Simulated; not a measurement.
# SnHgK2Se4, PBE: a self-consistent calculation at fixed positions

Program: an electronic-structure code (development build), plane waves with its own PAW datasets. The cell is strained, with displaced atoms. It was generated, and needn't be a real material.

## Input

Lengths are in Å, energies in eV and positions fractional. Keys for the starting density, mixing and convergence are left out.

```yaml
crystal:
  lattice:
    - [-4.106418, 4.335103, 3.680169]
    - [4.153191, -4.173209, 3.546523]
    - [3.91871, 3.985501, -3.492222]
  atoms:
    - { symbol: Sn, position: [0.533285, 0.513524, 0.002147] }
    - { symbol: Hg, position: [0.028717, 0.039689, 0.983245] }
    - { symbol: K, position: [0.477152, 0.971551, 0.478748] }
    - { symbol: K, position: [0.994211, 0.491201, 0.494988] }
    - { symbol: Se, position: [0.563366, 0.572255, 0.679587] }
    - { symbol: Se, position: [0.459667, 0.113416, 0.980058] }
    - { symbol: Se, position: [0.896817, 0.889106, 0.325424] }
    - { symbol: Se, position: [0.06601, 0.398874, 0.004774] }
kpoints:
  mp_grid: { grid: [3, 4, 3], shift: [0.0, 0.0, 0.5] }
magnetization:
  spin_polarized: false
scf:
  occupations: { method: fermi_dirac }
  lower_state_search: "off"
hamiltonian:
  pseudopotentials: { kind: paw }
  xc: pbe
basis:
  ecutwfc: 420
```

## Result

- Free energy: -44793.9764 eV per cell, -5599.2471 eV per atom (its zero depends on the PAW datasets)
- Energy extrapolated to zero smearing: -44793.9762 eV per cell
- Valence electrons: 116
- k-points at the start of the run: 19
- Spin: not polarised

Electrons near each atom are the smooth valence density's integral over a sphere (radii in Å: Sn 1.40, Hg 1.40, K 1.40, Se 1.40). The spheres may overlap, only waves up to 11 Å⁻¹ are summed, and the values aren't ionic charges.

| Atom | Electrons |
|---|---|
| Sn 1 | 12.43 |
| Hg 2 | 18.61 |
| K 3 | 7.83 |
| K 4 | 7.81 |
| Se 5 | 15.12 |
| Se 6 | 15.01 |
| Se 7 | 15.06 |
| Se 8 | 15.10 |

Long-wave Fourier components of the smooth valence density, as its integral over the cell times exp(-iG·r), in electrons:

| h k l | d, Å | Re | Im |
|---|---|---|---|
| 1 -1 0 | 5.925 | 27.7 | 0.91 |
| 0 0 1 | 5.657 | 29.9 | 2.00 |
| 1 0 0 | 5.577 | 3.20 | 3.35 |
| 0 1 0 | 5.419 | 2.51 | -4.73 |
| 1 0 -1 | 5.341 | 2.05 | 5.90 |
| 0 1 -1 | 5.331 | 0.98 | -10.1 |
| 1 -1 1 | 4.154 | 13.1 | 2.08 |
| 1 -1 -1 | 4.032 | 12.1 | -1.84 |
| 1 1 -1 | 3.610 | -12.9 | -11.1 |
| 2 -1 0 | 3.386 | 6.56 | 35.2 |
| 1 0 1 | 3.302 | 6.90 | -30.2 |
| 2 -1 -1 | 3.299 | 6.56 | 35.3 |
| 1 -2 1 | 3.292 | 3.14 | -27.6 |
| 1 -2 0 | 3.281 | 2.49 | -31.1 |

This state isn't known to be the ground state.
